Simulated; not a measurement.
# B6Ce3C3, PBEsol: a self-consistent calculation at fixed positions

Program: an electronic-structure code (development build), plane waves with its own PAW datasets. The cell is strained, with displaced atoms. It was generated, and needn't be a real material.

## Input

Lengths are in Å, energies in eV and positions fractional. Keys for the starting density, mixing and convergence are left out.

```yaml
crystal:
  lattice:
    - [3.329458, 1.839815, 3.707238]
    - [-3.406429, 1.990666, 3.698318]
    - [0.092156, -3.71541, 3.644241]
  atoms:
    - { symbol: B, position: [0.748576, 0.229124, 0.527665] }
    - { symbol: B, position: [0.501501, 0.754122, 0.208903] }
    - { symbol: B, position: [0.237323, 0.498478, 0.785908] }
    - { symbol: B, position: [0.237385, 0.751742, 0.48531] }
    - { symbol: B, position: [0.504418, 0.242579, 0.795453] }
    - { symbol: B, position: [0.773565, 0.497828, 0.202043] }
    - { symbol: Ce, position: [0.989921, 0.019054, 0.989269] }
    - { symbol: C, position: [0.013814, 0.990656, 0.481017] }
    - { symbol: C, position: [0.515865, 0.00235, 0.985363] }
    - { symbol: C, position: [0.955916, 0.529663, 0.009652] }
    - { symbol: Ce, position: [0.310328, 0.314134, 0.365458] }
    - { symbol: Ce, position: [0.646646, 0.713174, 0.696112] }
kpoints:
  mp_grid: { grid: [4, 4, 4], shift: [0.0, 0.0, 0.0] }
magnetization:
  spin_polarized: false
scf:
  occupations: { method: cold, width: 0.2141 }
  lower_state_search: "off"
hamiltonian:
  pseudopotentials: { kind: paw }
  xc: pbesol
basis:
  ecutwfc: 420
```

## Result

- Free energy: -21112.8830 eV per cell, -1759.4069 eV per atom (its zero depends on the PAW datasets)
- Energy extrapolated to zero smearing: -21112.8798 eV per cell
- Valence electrons: 66
- k-points at the start of the run: 36
- Spin: not polarised

Electrons near each atom are the smooth valence density's integral over a sphere (radii in Å: B 1.15, Ce 1.40, C 1.06). The spheres may overlap, only waves up to 11 Å⁻¹ are summed, and the values aren't ionic charges.

| Atom | Electrons |
|---|---|
| B 1 | 3.15 |
| B 2 | 3.35 |
| B 3 | 3.25 |
| B 4 | 3.37 |
| B 5 | 3.70 |
| B 6 | 4.04 |
| Ce 7 | 9.41 |
| C 8 | 3.98 |
| C 9 | 4.21 |
| C 10 | 4.40 |
| Ce 11 | 9.55 |
| Ce 12 | 9.62 |

Long-wave Fourier components of the smooth valence density, as its integral over the cell times exp(-iG·r), in electrons:

| h k l | d, Å | Re | Im |
|---|---|---|---|
| 0 1 0 | 5.219 | 2.33 | 0.20 |
| 1 0 0 | 5.067 | -0.58 | 0.49 |
| 0 0 1 | 4.971 | 1.23 | 2.10 |
| 1 0 1 | 4.015 | -1.00 | 1.95 |
| 1 1 0 | 3.983 | -1.97 | -0.41 |
| 0 1 1 | 3.928 | -1.70 | 2.50 |
| 1 1 1 | 3.683 | -1.27 | -2.24 |
| 1 -1 0 | 3.365 | 9.70 | 2.08 |
| 0 1 -1 | 3.341 | 8.59 | 0.24 |
| 1 0 -1 | 3.214 | 8.90 | 5.52 |
| 1 -1 1 | 2.842 | -5.74 | -0.20 |
| 1 1 -1 | 2.740 | -2.42 | -1.12 |
| 1 -1 -1 | 2.734 | -2.20 | -0.89 |
| 0 2 0 | 2.609 | 1.72 | -0.74 |

This state isn't known to be the ground state.
